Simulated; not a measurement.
# Tm2Te2, PBEsol +U: a self-consistent calculation at fixed positions

Program: an electronic-structure code (development build), plane waves with its own PAW datasets. The cell is a known structure type with other elements put in, at an estimated volume. It was generated, and needn't be a real material.

## Input

Lengths are in Å, energies in eV and positions fractional. Keys for the starting density, mixing and convergence are left out.

```yaml
crystal:
  lattice:
    - [6.30567554, 3.15283777, 3.15283777]
    - [3.15283777, 6.30567554, 3.15283777]
    - [3.15283777, 3.15283777, 6.30567554]
  atoms:
    - { symbol: Tm, position: [0.0, 0.0, 0.0], spin: 1.0 }
    - { symbol: Tm, position: [0.5, 0.5, 0.5], spin: 1.0 }
    - { symbol: Te, position: [0.25, 0.25, 0.25] }
    - { symbol: Te, position: [0.75, 0.75, 0.75] }
kpoints:
  mp_grid: { grid: [5, 5, 5], shift: [0.5, 0.5, 0.5] }
magnetization:
  spin_polarized: true
scf:
  occupations: { method: fermi_dirac, width: 0.0774 }
hamiltonian:
  pseudopotentials: { kind: paw }
  xc: pbesol
  hubbard:
    projectors: all-electron-ortho-atomic
    sites: [{ species: Tm, l: f, u_eff: 2.23 }]
basis:
  ecutwfc: 420
```

## Result

- Free energy: -39399.6790 eV per cell, -9849.9198 eV per atom (its zero depends on the PAW datasets)
- Energy extrapolated to zero smearing: -39399.6526 eV per cell
- Valence electrons: 78
- k-points at the start of the run: 19
- Spin: collinear
- Total spin moment of the cell: about 2.1 μB

Electrons near each atom are the smooth valence density's integral over a sphere (radii in Å: Tm 1.40, Te 1.40). The spheres may overlap, only waves up to 11 Å⁻¹ are summed, and the values aren't ionic charges. The spin moments are the program's own, from other spheres that don't overlap.

| Atom | Electrons | Spin moment, μB |
|---|---|---|
| Tm 1 | 20.86 | 1.09 |
| Tm 2 | 20.86 | 1.09 |
| Te 3 | 14.34 | 0.00 |
| Te 4 | 14.34 | 0.00 |

Long-wave Fourier components of the smooth valence density, as its integral over the cell times exp(-iG·r), in electrons:

| h k l | d, Å | Re | Im |
|---|---|---|---|
| 0 1 1 | 3.641 | 12.9 | 0.00 |
| 1 0 1 | 3.641 | 12.9 | 0.00 |
| 1 1 0 | 3.641 | 12.9 | 0.00 |
| 2 2 2 | 3.641 | 12.9 | 0.00 |
| 1 1 2 | 3.153 | 52.2 | 0.00 |
| 1 2 1 | 3.153 | 52.2 | 0.00 |
| 2 1 1 | 3.153 | 52.2 | 0.00 |
| 0 1 -1 | 2.229 | 39.6 | 0.00 |
| 1 0 -1 | 2.229 | 39.6 | 0.00 |
| 1 -1 0 | 2.229 | 39.6 | 0.00 |
| 2 3 3 | 2.229 | 39.6 | 0.00 |
| 3 2 3 | 2.229 | 39.6 | 0.00 |
| 3 3 2 | 2.229 | 39.6 | 0.00 |
| 0 0 2 | 1.901 | 11.3 | 0.00 |

This state isn't known to be the ground state. An open f shell has many self-consistent states, and a run often ends in a higher one.
